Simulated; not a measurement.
# MgPNi3, a composed functional: a self-consistent calculation at fixed positions

Program: an electronic-structure code (development build), plane waves with its own PAW datasets. The cell is a known structure type with other elements put in, then strained and with its atoms displaced. It was generated, and needn't be a real material.

## Input

Lengths are in Å, energies in eV and positions fractional. Keys for the starting density, mixing and convergence are left out.

```yaml
crystal:
  lattice:
    - [3.960486, 0.106117, 0.02228]
    - [0.106117, 3.903395, 0.073895]
    - [0.02228, 0.073895, 4.064146]
  atoms:
    - { symbol: Mg, position: [0.031736, 0.9692, 0.974155] }
    - { symbol: P, position: [0.482675, 0.470386, 0.51833] }
    - { symbol: Ni, position: [0.019349, 0.516452, 0.486], spin: 2.0 }
    - { symbol: Ni, position: [0.511827, 0.015457, 0.478233], spin: 2.0 }
    - { symbol: Ni, position: [0.471802, 0.496627, 0.992396], spin: 2.0 }
kpoints:
  mp_grid: { grid: [3, 3, 3], shift: [0, 0, 0] }
magnetization:
  spin_polarized: true
scf:
  occupations: { method: gaussian, width: 0.1919 }
hamiltonian:
  pseudopotentials: { kind: paw }
  xc:
    exchange: pbe
    correlation: pbe
    exx: [{ coeff: 0.243, omega: 0.708 }, { coeff: 0.048 }]
basis:
  ecutwfc: 420
```

## Result

The hybrid ran on the mesh above. Its free energy and density were then corrected to a 5×5×5 mesh, by adding the change that a PBE run showed between the two meshes.

- Free energy: -20193.5054 eV per cell, -4038.7011 eV per atom (its zero depends on the PAW datasets)
- Valence electrons: 69
- k-points at the start of the run: 14
- Spin: collinear, with every site's spin moment under 0.01 μB

Electrons near each atom are the smooth valence density's integral over a sphere (radii in Å: Mg 1.40, P 1.39, Ni 1.38). The spheres may overlap, only waves up to 11 Å⁻¹ are summed, and the values aren't ionic charges.

| Atom | Electrons |
|---|---|
| Mg 1 | 8.99 |
| P 2 | 7.71 |
| Ni 3 | 18.38 |
| Ni 4 | 18.44 |
| Ni 5 | 18.25 |

Long-wave Fourier components of the smooth valence density, as its integral over the cell times exp(-iG·r), in electrons:

| h k l | d, Å | Re | Im |
|---|---|---|---|
| 0 0 1 | 4.062 | -10.1 | -1.07 |
| 1 0 0 | 3.956 | -10.1 | -5.34 |
| 0 1 0 | 3.897 | -10.1 | 0.77 |
| 0 1 1 | 2.865 | -5.25 | 0.91 |
| 1 1 0 | 2.854 | -4.64 | 8.43 |
| 1 0 1 | 2.848 | -4.52 | -1.98 |
| 1 0 -1 | 2.821 | -5.23 | -3.78 |
| 0 1 -1 | 2.762 | -4.80 | 1.65 |
| 1 -1 0 | 2.705 | -5.54 | -0.76 |
| 1 1 1 | 2.373 | 40.8 | 1.62 |
| 1 1 -1 | 2.299 | 39.2 | -6.85 |
| 1 -1 -1 | 2.271 | 39.1 | -4.58 |
| 1 -1 1 | 2.232 | 39.2 | 3.70 |
| 0 0 2 | 2.031 | 37.2 | 7.53 |

This state isn't known to be the ground state.
